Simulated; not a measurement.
# H2O4In2, PBE: a self-consistent calculation at fixed positions

Program: an electronic-structure code (development build), plane waves with its own PAW datasets. The cell matches entry 1527723 of the Crystallography Open Database, at 0.972 times its volume per atom.

## Input

Lengths are in Å, energies in eV and positions fractional. Keys for the starting density, mixing and convergence are left out.

```yaml
crystal:
  lattice:
    - [5.210455, 0.0, 0.0]
    - [0.0, 4.517048, 0.0]
    - [0.0, 0.0, 3.239199]
  atoms:
    - { symbol: H, position: [0.52, 0.213, 0.0] }
    - { symbol: H, position: [0.02, 0.787, 0.5] }
    - { symbol: O, position: [0.636, 0.018, 0.0] }
    - { symbol: O, position: [0.136, 0.982, 0.5] }
    - { symbol: O, position: [0.362, 0.478, 0.0] }
    - { symbol: O, position: [0.862, 0.522, 0.5] }
    - { symbol: In, position: [0.0, 0.26438, 0.0] }
    - { symbol: In, position: [0.5, 0.73562, 0.5] }
kpoints:
  mp_grid: { grid: [4, 4, 6], shift: [0.5, 0.0, 0.0] }
magnetization:
  spin_polarized: false
scf:
  occupations: { method: fermi_dirac }
  lower_state_search: "off"
hamiltonian:
  pseudopotentials: { kind: paw }
  xc: pbe
basis:
  ecutwfc: 420
```

## Result

- Free energy: -13497.9736 eV per cell, -1687.2467 eV per atom (its zero depends on the PAW datasets)
- Energy extrapolated to zero smearing: -13497.9736 eV per cell
- Valence electrons: 52
- k-points at the start of the run: 24
- Spin: not polarised

Electrons near each atom are the smooth valence density's integral over a sphere (radii in Å: H 0.66, O 0.95, In 1.40). The spheres may overlap, only waves up to 11 Å⁻¹ are summed, and the values aren't ionic charges.

| Atom | Electrons |
|---|---|
| H 1 | 0.90 |
| H 2 | 0.90 |
| O 3 | 5.84 |
| O 4 | 5.84 |
| O 5 | 5.75 |
| O 6 | 5.75 |
| In 7 | 11.73 |
| In 8 | 11.73 |

Long-wave Fourier components of the smooth valence density, as its integral over the cell times exp(-iG·r), in electrons:

| h k l | d, Å | Re | Im |
|---|---|---|---|
| 0 1 0 | 4.517 | -1.48 | 0.00 |
| 1 1 0 | 3.413 | -0.03 | -13.8 |
| 1 -1 0 | 3.413 | 0.03 | 13.8 |
| 1 0 1 | 2.751 | 1.90 | 0.00 |
| 1 0 -1 | 2.751 | 1.90 | 0.00 |
| 0 1 1 | 2.632 | 0.00 | -16.3 |
| 0 1 -1 | 2.632 | 0.00 | -16.3 |
| 2 0 0 | 2.605 | 11.7 | -0.23 |
| 1 1 1 | 2.349 | -1.34 | 11.2 |
| 1 1 -1 | 2.349 | -1.34 | 11.2 |
| 1 -1 1 | 2.349 | -1.34 | 11.2 |
| 1 -1 -1 | 2.349 | -1.34 | 11.2 |
| 0 2 0 | 2.259 | 1.89 | 0.00 |
| 2 1 0 | 2.257 | -0.68 | -14.0 |

This state isn't known to be the ground state.
